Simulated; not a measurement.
# BaEr2CoO5, r2SCAN: a self-consistent calculation at fixed positions

Program: an electronic-structure code (development build), plane waves with its own PAW datasets. The cell matches entry 2002428 of the Crystallography Open Database, at 1.033 times its volume per atom.

## Input

Lengths are in Å, energies in eV and positions fractional. Keys for the starting density, mixing and convergence are left out.

```yaml
crystal:
  lattice:
    - [0.0, 5.832631, 0.0]
    - [3.774531, 0.0, 0.0]
    - [1.887265, 2.916315, -5.772485]
  atoms:
    - { symbol: Ba, position: [0.0, 0.0, 0.0] }
    - { symbol: Er, position: [0.7038, 0.2038, 0.5924] }
    - { symbol: Er, position: [0.2962, 0.7962, 0.4076] }
    - { symbol: Co, position: [0.5, 0.5, 0.0] }
    - { symbol: O, position: [0.5, 0.0, 0.0] }
    - { symbol: O, position: [0.107, 0.348, 0.304] }
    - { symbol: O, position: [0.589, 0.348, 0.304] }
    - { symbol: O, position: [0.893, 0.652, 0.696] }
    - { symbol: O, position: [0.411, 0.652, 0.696] }
kpoints:
  mp_grid: { grid: [4, 5, 3], shift: [0.0, 0.0, 0.0] }
magnetization:
  spin_polarized: false
scf:
  occupations: { method: fermi_dirac }
  lower_state_search: standard
hamiltonian:
  pseudopotentials: { kind: paw }
  xc: r2scan
basis:
  ecutwfc: 500
```

## Result

- Free energy: -38143.6665 eV per cell, -4238.1852 eV per atom (its zero depends on the PAW datasets)
- Energy extrapolated to zero smearing: -38143.2557 eV per cell
- Valence electrons: 101
- k-points at the start of the run: 31
- Spin: not polarised

Electrons near each atom are the smooth valence density's integral over a sphere (radii in Å: Ba 1.40, Er 1.40, Co 1.39, O 0.95). The spheres may overlap, only waves up to 11 Å⁻¹ are summed, and the values aren't ionic charges.

| Atom | Electrons |
|---|---|
| Ba 1 | 7.34 |
| Er 2 | 20.04 |
| Er 3 | 20.04 |
| Co 4 | 16.87 |
| O 5 | 5.80 |
| O 6 | 5.67 |
| O 7 | 5.67 |
| O 8 | 5.67 |
| O 9 | 5.67 |

Long-wave Fourier components of the smooth valence density, as its integral over the cell times exp(-iG·r), in electrons:

| h k l | d, Å | Re | Im |
|---|---|---|---|
| 0 0 1 | 5.772 | -11.4 | 0.00 |
| 1 0 0 | 5.206 | -25.4 | 0.00 |
| 1 0 1 | 5.206 | -25.4 | 0.00 |
| 0 1 0 | 3.588 | -6.38 | 0.00 |
| 0 1 1 | 3.588 | -6.38 | 0.00 |
| 1 0 2 | 3.212 | 10.4 | 0.00 |
| 1 0 -1 | 3.212 | 10.4 | 0.00 |
| 1 1 1 | 3.169 | -17.2 | 0.00 |
| 1 -1 0 | 3.169 | -17.2 | 0.00 |
| 2 0 1 | 2.916 | 30.6 | 0.00 |
| 0 0 2 | 2.886 | 17.3 | 0.00 |
| 1 1 0 | 2.778 | 33.4 | 0.00 |
| 1 1 2 | 2.778 | 33.4 | 0.00 |
| 1 -1 1 | 2.778 | 33.4 | 0.00 |

This state isn't known to be the ground state.
